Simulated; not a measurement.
# Co4, r2SCAN: a self-consistent calculation at fixed positions

Program: an electronic-structure code (development build), plane waves with its own PAW datasets. The cell is a known structure type with other elements put in, at an estimated volume. It was generated, and needn't be a real material.

## Input

Lengths are in Å, energies in eV and positions fractional. Keys for the starting density, mixing and convergence are left out.

```yaml
crystal:
  lattice:
    - [1.262804, 2.187243, 0.0]
    - [-1.262804, 2.187243, 3.999366]
    - [2.525608, 0.0, 3.999366]
  atoms:
    - { symbol: Co, position: [0.375, 0.2917, 0.9583], spin: 3.0 }
    - { symbol: Co, position: [0.875, 0.7917, 0.4583], spin: 3.0 }
    - { symbol: Co, position: [0.12495, 0.20835, 0.54165], spin: 3.0 }
    - { symbol: Co, position: [0.62495, 0.70835, 0.04165], spin: 3.0 }
kpoints:
  mp_grid: { grid: [7, 5, 5], shift: [0.0, 0.0, 0.0] }
magnetization:
  spin_polarized: true
scf:
  occupations: { method: fermi_dirac, width: 0.0898 }
hamiltonian:
  pseudopotentials: { kind: paw }
  xc: r2scan
basis:
  ecutwfc: 500
```

## Result

- Free energy: -20526.0987 eV per cell, -5131.5247 eV per atom (its zero depends on the PAW datasets)
- Energy extrapolated to zero smearing: -20526.0555 eV per cell
- Valence electrons: 68
- k-points at the start of the run: 88
- Spin: collinear
- Total spin moment of the cell: about 7.2 μB

Electrons near each atom are the smooth valence density's integral over a sphere (radii in Å: Co 1.39). The spheres may overlap, only waves up to 11 Å⁻¹ are summed, and the values aren't ionic charges. The spin moments are the program's own, from other spheres that don't overlap.

| Atom | Electrons | Spin moment, μB |
|---|---|---|
| Co 1 | 17.05 | 1.93 |
| Co 2 | 17.05 | 1.93 |
| Co 3 | 17.05 | 1.93 |
| Co 4 | 17.05 | 1.93 |

Long-wave Fourier components of the smooth valence density, as its integral over the cell times exp(-iG·r), in electrons:

| h k l | d, Å | Re | Im |
|---|---|---|---|
| 1 1 0 | 2.187 | -20.5 | 0.00 |
| 0 1 -1 | 2.187 | -20.5 | 0.01 |
| 1 0 1 | 2.187 | -20.5 | -0.01 |
| 0 2 2 | 2.000 | -38.0 | 0.00 |
| 1 2 1 | 1.919 | 31.8 | 0.00 |
| 1 0 -1 | 1.919 | -31.8 | 0.00 |
| 0 2 0 | 1.919 | -31.8 | 0.01 |
| 0 0 2 | 1.919 | 31.8 | 0.01 |
| 1 1 2 | 1.919 | -31.8 | -0.01 |
| 1 -1 0 | 1.919 | 31.8 | 0.01 |
| 1 3 2 | 1.476 | 13.9 | 0.00 |
| 1 -1 -2 | 1.476 | 13.9 | 0.00 |
| 0 3 1 | 1.476 | 13.9 | 0.00 |
| 1 2 3 | 1.476 | 13.9 | 0.00 |

This state isn't known to be the ground state.
